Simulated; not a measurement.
# SEr, PBE: a self-consistent calculation at fixed positions

Program: an electronic-structure code (development build), plane waves with its own PAW datasets. The cell is a known structure type with other elements put in, at an estimated volume. It was generated, and needn't be a real material.

## Input

Lengths are in Å, energies in eV and positions fractional. Keys for the starting density, mixing and convergence are left out.

```yaml
crystal:
  lattice:
    - [0.0, 2.694869, 2.694869]
    - [2.694869, 0.0, 2.694869]
    - [2.694869, 2.694869, 0.0]
  atoms:
    - { symbol: S, position: [0.5, 0.5, 0.5] }
    - { symbol: Er, position: [0.0, 0.0, 0.0] }
kpoints:
  mp_grid: { grid: [6, 6, 6], shift: [0.0, 0.0, 0.0] }
magnetization:
  spin_polarized: false
scf:
  occupations: { method: fermi_dirac, width: 0.062 }
  lower_state_search: "off"
hamiltonian:
  pseudopotentials: { kind: paw }
  xc: pbe
basis:
  ecutwfc: 420
```

## Result

- Free energy: -12992.2638 eV per cell, -6496.1319 eV per atom (its zero depends on the PAW datasets)
- Energy extrapolated to zero smearing: -12992.1308 eV per cell
- Valence electrons: 28
- k-points at the start of the run: 16
- Spin: not polarised

Electrons near each atom are the smooth valence density's integral over a sphere (radii in Å: S 1.32, Er 1.40). The spheres may overlap, only waves up to 11 Å⁻¹ are summed, and the values aren't ionic charges.

| Atom | Electrons |
|---|---|
| S 1 | 5.58 |
| Er 2 | 20.19 |

Long-wave Fourier components of the smooth valence density, as its integral over the cell times exp(-iG·r), in electrons:

| h k l | d, Å | Re | Im |
|---|---|---|---|
| 0 1 0 | 3.112 | 12.1 | 0.00 |
| 1 0 0 | 3.112 | 12.1 | 0.00 |
| 1 1 1 | 3.112 | 12.1 | 0.00 |
| 0 0 1 | 3.112 | 12.1 | 0.00 |
| 0 1 1 | 2.695 | 15.7 | 0.00 |
| 1 0 1 | 2.695 | 15.7 | 0.00 |
| 1 1 0 | 2.695 | 15.7 | 0.00 |
| 0 1 -1 | 1.906 | 10.3 | 0.00 |
| 1 0 -1 | 1.906 | 10.3 | 0.00 |
| 1 1 2 | 1.906 | 10.3 | 0.00 |
| 1 2 1 | 1.906 | 10.3 | 0.00 |
| 1 -1 0 | 1.906 | 10.3 | 0.00 |
| 2 1 1 | 1.906 | 10.3 | 0.00 |
| 1 2 2 | 1.625 | 7.60 | 0.00 |

This state isn't known to be the ground state.
